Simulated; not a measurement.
# Th2Se6Mn2, a composed functional +U: a self-consistent calculation at fixed positions

Program: an electronic-structure code (development build), plane waves with its own PAW datasets. The cell matches entry 1532577 of the Crystallography Open Database, at 1.018 times its volume per atom.

## Input

Lengths are in Å, energies in eV and positions fractional. Keys for the starting density, mixing and convergence are left out.

```yaml
crystal:
  lattice:
    - [4.054617, 0.0, 0.0]
    - [2.027309, -6.435941, 0.0]
    - [0.0, 0.0, -9.34411]
  atoms:
    - { symbol: Th, position: [0.74907, 0.50186, 0.75] }
    - { symbol: Th, position: [0.25093, 0.49814, 0.25] }
    - { symbol: Se, position: [0.08274, 0.83452, 0.75] }
    - { symbol: Se, position: [0.91726, 0.16548, 0.25] }
    - { symbol: Mn, position: [0.0, 0.0, 0.0] }
    - { symbol: Mn, position: [0.0, 0.0, 0.5] }
    - { symbol: Se, position: [0.35502, 0.28996, 0.94136] }
    - { symbol: Se, position: [0.64498, 0.71004, 0.44136] }
    - { symbol: Se, position: [0.64498, 0.71004, 0.05864] }
    - { symbol: Se, position: [0.35502, 0.28996, 0.55864] }
kpoints:
  mp_grid: { grid: [5, 3, 2], shift: [0.0, 0.0, 0.0] }
magnetization:
  spin_polarized: false
scf:
  occupations: { method: cold, width: 0.0188 }
  lower_state_search: "off"
hamiltonian:
  pseudopotentials: { kind: paw }
  xc: { exchange: slater, correlation: lda }
  hubbard:
    projectors: all-electron-ortho-atomic
    sites: [{ species: Mn, l: d, u_eff: 3.49 }]
basis:
  ecutwfc: 420
```

## Result

- Free energy: -65728.2029 eV per cell, -6572.8203 eV per atom (its zero depends on the PAW datasets)
- Energy extrapolated to zero smearing: -65728.2039 eV per cell
- Valence electrons: 150
- k-points at the start of the run: 16
- Spin: not polarised

Electrons near each atom are the smooth valence density's integral over a sphere (radii in Å: Th 1.40, Se 1.40, Mn 1.40). The spheres may overlap, only waves up to 11 Å⁻¹ are summed, and the values aren't ionic charges.

| Atom | Electrons |
|---|---|
| Th 1 | 8.47 |
| Th 2 | 8.47 |
| Se 3 | 15.09 |
| Se 4 | 15.09 |
| Mn 5 | 14.06 |
| Mn 6 | 14.06 |
| Se 7 | 15.04 |
| Se 8 | 15.04 |
| Se 9 | 15.04 |
| Se 10 | 15.04 |

Eigenvalues of the Hubbard occupation matrices (for one spin):

- Mn 5 3d: 0.14 0.23 0.61 0.95 0.97
- Mn 6 3d: 0.14 0.23 0.61 0.95 0.97

Long-wave Fourier components of the smooth valence density, as its integral over the cell times exp(-iG·r), in electrons:

| h k l | d, Å | Re | Im |
|---|---|---|---|
| 0 1 0 | 6.436 | 9.61 | 0.00 |
| 0 1 1 | 5.300 | -4.82 | 0.00 |
| 0 1 -1 | 5.300 | 4.82 | 0.00 |
| 0 0 2 | 4.672 | 24.0 | 0.00 |
| 1 0 0 | 3.867 | 14.5 | 0.00 |
| 1 1 0 | 3.867 | 14.5 | 0.00 |
| 0 1 2 | 3.781 | 12.8 | 0.00 |
| 0 1 -2 | 3.781 | 12.8 | 0.00 |
| 1 0 1 | 3.573 | 15.6 | 0.00 |
| 1 0 -1 | 3.573 | -15.6 | 0.00 |
| 1 1 1 | 3.573 | -15.6 | 0.00 |
| 1 1 -1 | 3.573 | 15.6 | 0.00 |
| 0 2 0 | 3.218 | -20.6 | 0.00 |
| 0 2 1 | 3.043 | -26.6 | 0.00 |

This state isn't known to be the ground state.
